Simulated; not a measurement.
# Cu2Sb2, r2SCAN: a self-consistent calculation at fixed positions

Program: an electronic-structure code (development build), plane waves with its own PAW datasets. The cell is a known structure type with other elements put in, at an estimated volume. It was generated, and needn't be a real material.

## Input

Lengths are in Å, energies in eV and positions fractional. Keys for the starting density, mixing and convergence are left out.

```yaml
crystal:
  lattice:
    - [5.52891502, 2.76445751, 2.76445751]
    - [2.76445751, 5.52891502, 2.76445751]
    - [2.76445751, 2.76445751, 5.52891502]
  atoms:
    - { symbol: Cu, position: [0.0, 0.0, 0.0], spin: 2.0 }
    - { symbol: Cu, position: [0.5, 0.5, 0.5], spin: 2.0 }
    - { symbol: Sb, position: [0.25, 0.25, 0.25] }
    - { symbol: Sb, position: [0.75, 0.75, 0.75] }
kpoints:
  mp_grid: { grid: [5, 5, 5], shift: [0.5, 0.5, 0.5] }
magnetization:
  spin_polarized: true
scf:
  occupations: { method: fermi_dirac }
hamiltonian:
  pseudopotentials: { kind: paw }
  xc: r2scan
basis:
  ecutwfc: 500
```

## Result

- Free energy: -26259.8547 eV per cell, -6564.9637 eV per atom (its zero depends on the PAW datasets)
- Energy extrapolated to zero smearing: -26259.8182 eV per cell
- Valence electrons: 68
- k-points at the start of the run: 19
- Spin: collinear, with every site's spin moment under 0.01 μB

Electrons near each atom are the smooth valence density's integral over a sphere (radii in Å: Cu 1.40, Sb 1.40). The spheres may overlap, only waves up to 11 Å⁻¹ are summed, and the values aren't ionic charges.

| Atom | Electrons |
|---|---|
| Cu 1 | 18.42 |
| Cu 2 | 18.42 |
| Sb 3 | 13.00 |
| Sb 4 | 13.00 |

Long-wave Fourier components of the smooth valence density, as its integral over the cell times exp(-iG·r), in electrons:

| h k l | d, Å | Re | Im |
|---|---|---|---|
| 0 1 1 | 3.192 | 11.3 | 0.00 |
| 1 0 1 | 3.192 | 11.3 | 0.00 |
| 1 1 0 | 3.192 | 11.3 | 0.00 |
| 2 2 2 | 3.192 | 11.4 | 0.00 |
| 1 1 2 | 2.764 | 44.4 | 0.00 |
| 1 2 1 | 2.764 | 44.4 | 0.00 |
| 2 1 1 | 2.764 | 44.4 | 0.00 |
| 0 1 -1 | 1.955 | 33.7 | 0.00 |
| 1 0 -1 | 1.955 | 33.7 | 0.00 |
| 1 -1 0 | 1.955 | 33.7 | 0.00 |
| 2 3 3 | 1.955 | 33.7 | 0.00 |
| 3 2 3 | 1.955 | 33.7 | 0.00 |
| 3 3 2 | 1.955 | 33.7 | 0.00 |
| 0 0 2 | 1.667 | 10.1 | 0.00 |

This state isn't known to be the ground state.
